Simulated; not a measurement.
# Zn2Zr2La3Co2N3B2, a composed functional: a self-consistent calculation at fixed positions

Program: an electronic-structure code (development build), plane waves with its own PAW datasets. The cell is a stack of two films. It was generated, and needn't be a real material.

## Input

Lengths are in Å, energies in eV and positions fractional. Keys for the starting density, mixing and convergence are left out.

```yaml
crystal:
  lattice:
    - [3.527072, 0.018769, -0.037643]
    - [0.018769, 3.481049, 0.005317]
    - [-0.192435, 0.02718, 17.837498]
  atoms:
    - { symbol: Zn, position: [0.201411, 0.103026, 0.038857] }
    - { symbol: Zn, position: [0.215941, 0.0662, 0.197808] }
    - { symbol: Zr, position: [0.709564, 0.596228, 0.122974] }
    - { symbol: Zr, position: [0.733454, 0.582639, 0.291813] }
    - { symbol: La, position: [0.175503, 0.771494, 0.440991] }
    - { symbol: La, position: [0.670586, 0.29011, 0.75278] }
    - { symbol: Co, position: [0.170731, 0.282705, 0.592389] }
    - { symbol: Co, position: [0.668752, 0.794349, 0.601521] }
    - { symbol: "N", position: [0.201402, 0.777315, 0.756624] }
    - { symbol: "N", position: [0.679886, 0.288404, 0.4386] }
    - { symbol: La, position: [0.175277, 0.785195, 0.910787] }
    - { symbol: "N", position: [0.666873, 0.269155, 0.909396] }
    - { symbol: B, position: [0.182855, 0.809306, 0.666367] }
    - { symbol: B, position: [0.670553, 0.283706, 0.521552] }
kpoints:
  mp_grid: { grid: [5, 5, 1], shift: [0.0, 0.0, 0.5] }
magnetization:
  spin_polarized: false
scf:
  occupations: { method: fermi_dirac }
  lower_state_search: "off"
hamiltonian:
  pseudopotentials: { kind: paw }
  xc: { exchange: r2scan, correlation: pbesol }
basis:
  ecutwfc: 500
```

## Result

- Free energy: -45639.5938 eV per cell, -3259.9710 eV per atom (its zero depends on the PAW datasets)
- Energy extrapolated to zero smearing: -45639.4422 eV per cell
- Valence electrons: 136
- k-points at the start of the run: 13
- Spin: not polarised

Electrons near each atom are the smooth valence density's integral over a sphere (radii in Å: Zn 1.40, Zr 1.40, La 1.40, Co 1.39, N 1.02, B 1.15). The spheres may overlap, only waves up to 11 Å⁻¹ are summed, and the values aren't ionic charges.

| Atom | Electrons |
|---|---|
| Zn 1 | 11.36 |
| Zn 2 | 11.44 |
| Zr 3 | 9.96 |
| Zr 4 | 9.91 |
| La 5 | 8.44 |
| La 6 | 8.40 |
| Co 7 | 17.07 |
| Co 8 | 17.08 |
| N 9 | 5.07 |
| N 10 | 5.14 |
| La 11 | 8.44 |
| N 12 | 4.84 |
| B 13 | 3.16 |
| B 14 | 3.37 |

Long-wave Fourier components of the smooth valence density, as its integral over the cell times exp(-iG·r), in electrons:

| h k l | d, Å | Re | Im |
|---|---|---|---|
| 0 0 1 | 17.834 | -12.2 | 6.83 |
| 0 0 2 | 8.917 | 6.78 | -28.0 |
| 0 0 3 | 5.945 | -0.66 | 18.2 |
| 0 0 4 | 4.459 | -12.9 | -6.12 |
| 0 0 5 | 3.567 | 20.4 | 0.19 |
| 1 0 0 | 3.526 | 1.68 | -5.70 |
| 0 1 0 | 3.481 | 5.03 | -0.96 |
| 1 0 -1 | 3.474 | 1.51 | -6.67 |
| 1 0 1 | 3.445 | 2.95 | -10.3 |
| 0 1 1 | 3.418 | 7.78 | -2.34 |
| 0 1 -1 | 3.414 | 6.85 | -4.28 |
| 1 0 -2 | 3.304 | 7.90 | -6.46 |
| 1 0 2 | 3.255 | -2.59 | -7.39 |
| 0 1 2 | 3.246 | 1.68 | -13.0 |

This state isn't known to be the ground state.
